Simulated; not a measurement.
# NiCa7S8, PBE +U: a self-consistent calculation at fixed positions

Program: an electronic-structure code (development build), plane waves with its own PAW datasets. The cell is a crystal's, with a point defect. It was generated, and needn't be a real material.

## Input

Lengths are in Å, energies in eV and positions fractional. Keys for the starting density, mixing and convergence are left out.

```yaml
crystal:
  lattice:
    - [0.0, 5.69587733, 5.69587733]
    - [5.69587733, 0.0, 5.69587733]
    - [5.69587733, 5.69587733, 0.0]
  atoms:
    - { symbol: Ni, position: [0.0, 0.0, 0.0], spin: 2.0 }
    - { symbol: Ca, position: [0.0, 0.0, 0.5] }
    - { symbol: Ca, position: [0.0, 0.5, 0.0] }
    - { symbol: Ca, position: [0.0, 0.5, 0.5] }
    - { symbol: Ca, position: [0.5, 0.0, 0.0] }
    - { symbol: Ca, position: [0.5, 0.0, 0.5] }
    - { symbol: Ca, position: [0.5, 0.5, 0.0] }
    - { symbol: Ca, position: [0.5, 0.5, 0.5] }
    - { symbol: S, position: [0.25, 0.25, 0.25] }
    - { symbol: S, position: [0.256663384, 0.256663384, 0.743336616] }
    - { symbol: S, position: [0.256663384, 0.743336616, 0.256663384] }
    - { symbol: S, position: [0.256663384, 0.743336616, 0.743336616] }
    - { symbol: S, position: [0.743336616, 0.256663384, 0.256663384] }
    - { symbol: S, position: [0.743336616, 0.256663384, 0.743336616] }
    - { symbol: S, position: [0.743336616, 0.743336616, 0.256663384] }
    - { symbol: S, position: [0.75, 0.75, 0.75] }
kpoints:
  mp_grid: { grid: [3, 3, 3], shift: [0.0, 0.0, 0.0] }
magnetization:
  spin_polarized: true
scf:
  occupations: { method: gaussian, width: 0.0249 }
hamiltonian:
  pseudopotentials: { kind: paw }
  xc: pbe
  hubbard:
    projectors: all-electron-ortho-atomic
    sites: [{ species: Ni, l: d, u_eff: 4.1 }]
basis:
  ecutwfc: 420
```

## Result

- Free energy: -25801.9917 eV per cell, -1612.6245 eV per atom (its zero depends on the PAW datasets)
- Energy extrapolated to zero smearing: -25801.9917 eV per cell
- Valence electrons: 136
- k-points at the start of the run: 4
- Spin: collinear
- Total spin moment of the cell: about 2.0 μB

Electrons near each atom are the smooth valence density's integral over a sphere (radii in Å: Ni 1.38, Ca 1.40, S 1.32). The spheres may overlap, only waves up to 11 Å⁻¹ are summed, and the values aren't ionic charges. The spin moments are the program's own, from other spheres that don't overlap.

| Atom | Electrons | Spin moment, μB |
|---|---|---|
| Ni 1 | 16.61 | 1.61 |
| Ca 2 | 8.45 | 0.00 |
| Ca 3 | 8.45 | 0.00 |
| Ca 4 | 8.45 | 0.00 |
| Ca 5 | 8.45 | 0.00 |
| Ca 6 | 8.45 | 0.00 |
| Ca 7 | 8.45 | 0.00 |
| Ca 8 | 8.52 | 0.02 |
| S 9 | 5.40 | 0.00 |
| S 10 | 5.34 | 0.05 |
| S 11 | 5.34 | 0.05 |
| S 12 | 5.34 | 0.05 |
| S 13 | 5.34 | 0.05 |
| S 14 | 5.34 | 0.05 |
| S 15 | 5.34 | 0.05 |
| S 16 | 5.40 | 0.00 |

Eigenvalues of the Hubbard occupation matrices (spin up; spin down):

- Ni 1 3d: 1.00 1.00 1.00 1.00 1.00; 0.21 0.21 1.00 1.00 1.00

Long-wave Fourier components of the smooth valence density, as its integral over the cell times exp(-iG·r), in electrons:

| h k l | d, Å | Re | Im |
|---|---|---|---|
| 0 1 0 | 6.577 | 6.86 | 0.00 |
| 1 0 0 | 6.577 | 6.86 | 0.00 |
| 0 0 1 | 6.577 | 6.86 | 0.00 |
| 1 1 1 | 6.577 | 6.86 | 0.00 |
| 0 1 1 | 5.696 | 8.19 | 0.00 |
| 1 0 1 | 5.696 | 8.19 | 0.00 |
| 1 1 0 | 5.696 | 8.19 | 0.00 |
| 1 -1 0 | 4.028 | 8.18 | 0.00 |
| 0 1 -1 | 4.028 | 8.18 | 0.00 |
| 1 0 -1 | 4.028 | 8.18 | 0.00 |
| 1 2 1 | 4.028 | 8.18 | 0.00 |
| 2 1 1 | 4.028 | 8.18 | 0.00 |
| 1 1 2 | 4.028 | 8.18 | 0.00 |
| 0 1 2 | 3.435 | 8.26 | 0.00 |

This state isn't known to be the ground state.
